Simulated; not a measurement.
# Mo2As4, PBE: a self-consistent calculation at fixed positions

Program: an electronic-structure code (development build), plane waves with its own PAW datasets. The cell is strained, with displaced atoms. It was generated, and needn't be a real material.

## Input

Lengths are in Å, energies in eV and positions fractional. Keys for the starting density, mixing and convergence are left out.

```yaml
crystal:
  lattice:
    - [0.017121, 3.330557, 0.043218]
    - [4.502102, -1.641758, 0.067323]
    - [-0.870196, 1.573281, -6.646971]
  atoms:
    - { symbol: Mo, position: [0.75486, 0.3865, 0.729672] }
    - { symbol: Mo, position: [0.197378, 0.61084, 0.345077] }
    - { symbol: As, position: [0.155101, 0.28179, 0.959369] }
    - { symbol: As, position: [0.862068, 0.742502, 0.048308] }
    - { symbol: As, position: [0.642742, 0.850065, 0.607531] }
    - { symbol: As, position: [0.330384, 0.135724, 0.394765] }
kpoints:
  mp_grid: { grid: [6, 4, 3], shift: [0.0, 0.5, 0.5] }
magnetization:
  spin_polarized: false
scf:
  occupations: { method: fermi_dirac }
  lower_state_search: "off"
hamiltonian:
  pseudopotentials: { kind: paw }
  xc: pbe
basis:
  ecutwfc: 420
```

## Result

- Free energy: -29335.7580 eV per cell, -4889.2930 eV per atom (its zero depends on the PAW datasets)
- Energy extrapolated to zero smearing: -29335.7206 eV per cell
- Valence electrons: 88
- k-points at the start of the run: 36
- Spin: not polarised

Electrons near each atom are the smooth valence density's integral over a sphere (radii in Å: Mo 1.40, As 1.40). The spheres may overlap, only waves up to 11 Å⁻¹ are summed, and the values aren't ionic charges.

| Atom | Electrons |
|---|---|
| Mo 1 | 13.08 |
| Mo 2 | 12.91 |
| As 3 | 14.53 |
| As 4 | 14.23 |
| As 5 | 14.46 |
| As 6 | 14.34 |

Long-wave Fourier components of the smooth valence density, as its integral over the cell times exp(-iG·r), in electrons:

| h k l | d, Å | Re | Im |
|---|---|---|---|
| 0 0 1 | 6.648 | -3.65 | 1.58 |
| 0 1 0 | 4.460 | -3.76 | 0.76 |
| 0 1 -1 | 3.991 | -15.8 | -1.15 |
| 0 1 1 | 3.471 | -2.75 | -4.71 |
| 0 0 2 | 3.324 | 11.6 | 4.90 |
| 1 0 0 | 3.097 | 3.75 | -1.20 |
| 1 -1 1 | 3.050 | 6.88 | -1.86 |
| 1 -1 0 | 3.012 | 8.57 | -1.14 |
| 1 0 1 | 2.992 | -0.74 | -0.07 |
| 0 1 -2 | 2.880 | -11.2 | 6.51 |
| 1 0 -1 | 2.652 | 34.8 | 5.81 |
| 1 -1 2 | 2.582 | 24.2 | -0.32 |
| 1 -1 -1 | 2.514 | 18.0 | -0.48 |
| 0 1 2 | 2.492 | 24.7 | -1.23 |

This state isn't known to be the ground state.
